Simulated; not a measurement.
# Lu4O8Ga4, PBE: a self-consistent calculation at fixed positions

Program: an electronic-structure code (development build), plane waves with its own PAW datasets. The cell is a known structure type with other elements put in, then strained and with its atoms displaced. It was generated, and needn't be a real material.

## Input

Lengths are in Å, energies in eV and positions fractional. Keys for the starting density, mixing and convergence are left out.

```yaml
crystal:
  lattice:
    - [5.612971, 0.037268, -0.05492]
    - [0.048845, 7.562585, -0.053512]
    - [-0.052922, -0.039343, 5.502979]
  atoms:
    - { symbol: Lu, position: [0.559651, 0.869684, 0.995957] }
    - { symbol: Lu, position: [0.432423, 0.127012, 0.518771] }
    - { symbol: Lu, position: [0.930925, 0.364981, 0.491362] }
    - { symbol: Lu, position: [0.082115, 0.632473, 0.013681] }
    - { symbol: O, position: [0.393363, 0.1663, 0.090119] }
    - { symbol: O, position: [0.605383, 0.838549, 0.583052] }
    - { symbol: O, position: [0.124189, 0.666526, 0.594553] }
    - { symbol: O, position: [0.881454, 0.333119, 0.097746] }
    - { symbol: O, position: [0.952555, 0.922222, 0.135108] }
    - { symbol: O, position: [0.056306, 0.077793, 0.663839] }
    - { symbol: O, position: [0.539482, 0.41067, 0.653033] }
    - { symbol: O, position: [0.439186, 0.58734, 0.15575] }
    - { symbol: Ga, position: [0.065595, 0.124146, 0.984172] }
    - { symbol: Ga, position: [0.950316, 0.865589, 0.499678] }
    - { symbol: Ga, position: [0.467352, 0.61666, 0.497416] }
    - { symbol: Ga, position: [0.570337, 0.367779, 0.995922] }
kpoints:
  mp_grid: { grid: [3, 3, 3], shift: [0.0, 0.5, 0.5] }
magnetization:
  spin_polarized: false
scf:
  occupations: { method: fermi_dirac }
  lower_state_search: "off"
hamiltonian:
  pseudopotentials: { kind: paw }
  xc: pbe
basis:
  ecutwfc: 420
```

## Result

- Free energy: -78604.6635 eV per cell, -4912.7915 eV per atom (its zero depends on the PAW datasets)
- Energy extrapolated to zero smearing: -78604.4660 eV per cell
- Valence electrons: 200
- k-points at the start of the run: 14
- Spin: not polarised

Electrons near each atom are the smooth valence density's integral over a sphere (radii in Å: Lu 1.40, O 0.95, Ga 1.40). The spheres may overlap, only waves up to 11 Å⁻¹ are summed, and the values aren't ionic charges.

| Atom | Electrons |
|---|---|
| Lu 1 | 22.89 |
| Lu 2 | 22.94 |
| Lu 3 | 22.92 |
| Lu 4 | 22.95 |
| O 5 | 5.68 |
| O 6 | 5.69 |
| O 7 | 5.68 |
| O 8 | 5.73 |
| O 9 | 5.69 |
| O 10 | 5.76 |
| O 11 | 5.74 |
| O 12 | 5.74 |
| Ga 13 | 13.05 |
| Ga 14 | 12.64 |
| Ga 15 | 12.93 |
| Ga 16 | 12.86 |

Long-wave Fourier components of the smooth valence density, as its integral over the cell times exp(-iG·r), in electrons:

| h k l | d, Å | Re | Im |
|---|---|---|---|
| 0 1 0 | 7.561 | 1.12 | -0.36 |
| 1 0 0 | 5.612 | -2.27 | -2.23 |
| 0 0 1 | 5.502 | 0.54 | 1.50 |
| 1 1 0 | 4.534 | -10.7 | -1.84 |
| 1 -1 0 | 4.479 | -15.9 | -1.24 |
| 0 1 -1 | 4.479 | -0.31 | 15.2 |
| 0 1 1 | 4.419 | 3.04 | 25.6 |
| 1 0 -1 | 3.967 | -1.25 | 0.95 |
| 1 0 1 | 3.891 | 1.63 | -6.81 |
| 0 2 0 | 3.781 | -6.67 | -0.09 |
| 1 1 -1 | 3.541 | 1.64 | 11.1 |
| 1 -1 -1 | 3.486 | -5.64 | 6.82 |
| 1 -1 1 | 3.462 | 0.06 | 13.0 |
| 1 1 1 | 3.459 | 3.38 | 8.69 |

This state isn't known to be the ground state.
